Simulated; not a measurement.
# Se4Al2K, PBE: a self-consistent calculation at fixed positions

Program: an electronic-structure code (development build), plane waves with its own PAW datasets. The cell is a known structure type with other elements put in, at an estimated volume. It was generated, and needn't be a real material.

## Input

Lengths are in Å, energies in eV and positions fractional. Keys for the starting density, mixing and convergence are left out.

```yaml
crystal:
  lattice:
    - [0.0, 5.913077, 0.0]
    - [5.913077, 0.0, 0.0]
    - [2.956538, 2.956538, -5.494315]
  atoms:
    - { symbol: Se, position: [0.405, 0.405, 0.73] }
    - { symbol: Se, position: [0.595, 0.135, 0.27] }
    - { symbol: Se, position: [0.865, 0.865, 0.73] }
    - { symbol: Se, position: [0.135, 0.595, 0.27] }
    - { symbol: Al, position: [0.75, 0.25, 0.5] }
    - { symbol: Al, position: [0.5, 0.5, 0.0] }
    - { symbol: K, position: [0.0, 0.0, 0.0] }
kpoints:
  mp_grid: { grid: [4, 4, 4], shift: [0.0, 0.0, 0.5] }
magnetization:
  spin_polarized: false
scf:
  occupations: { method: fermi_dirac }
  lower_state_search: "off"
hamiltonian:
  pseudopotentials: { kind: paw }
  xc: pbe
basis:
  ecutwfc: 420
```

## Result

- Free energy: -24493.0992 eV per cell, -3499.0142 eV per atom (its zero depends on the PAW datasets)
- Energy extrapolated to zero smearing: -24492.9901 eV per cell
- Valence electrons: 79
- k-points at the start of the run: 12
- Spin: not polarised

Electrons near each atom are the smooth valence density's integral over a sphere (radii in Å: Se 1.40, Al 1.40, K 1.40). The spheres may overlap, only waves up to 11 Å⁻¹ are summed, and the values aren't ionic charges.

| Atom | Electrons |
|---|---|
| Se 1 | 15.06 |
| Se 2 | 15.06 |
| Se 3 | 15.06 |
| Se 4 | 15.06 |
| Al 5 | 2.13 |
| Al 6 | 2.20 |
| K 7 | 8.12 |

Long-wave Fourier components of the smooth valence density, as its integral over the cell times exp(-iG·r), in electrons:

| h k l | d, Å | Re | Im |
|---|---|---|---|
| 0 0 1 | 5.494 | 0.16 | 0.00 |
| 0 1 1 | 5.207 | 0.87 | 1.60 |
| 1 0 1 | 5.207 | 0.87 | -1.60 |
| 0 1 0 | 5.207 | 0.87 | -1.60 |
| 1 0 0 | 5.207 | 0.87 | 1.60 |
| 1 1 1 | 4.181 | 7.22 | 0.00 |
| 1 -1 0 | 4.181 | 7.22 | 0.00 |
| 1 1 2 | 3.327 | 6.73 | -45.5 |
| 1 1 0 | 3.327 | 6.73 | 45.5 |
| 1 -1 1 | 3.327 | 6.73 | 45.5 |
| 1 -1 -1 | 3.327 | 6.73 | -45.5 |
| 0 1 2 | 3.114 | 9.41 | -0.41 |
| 0 1 -1 | 3.114 | 9.41 | 0.41 |
| 1 0 2 | 3.114 | 9.41 | 0.41 |

This state isn't known to be the ground state.
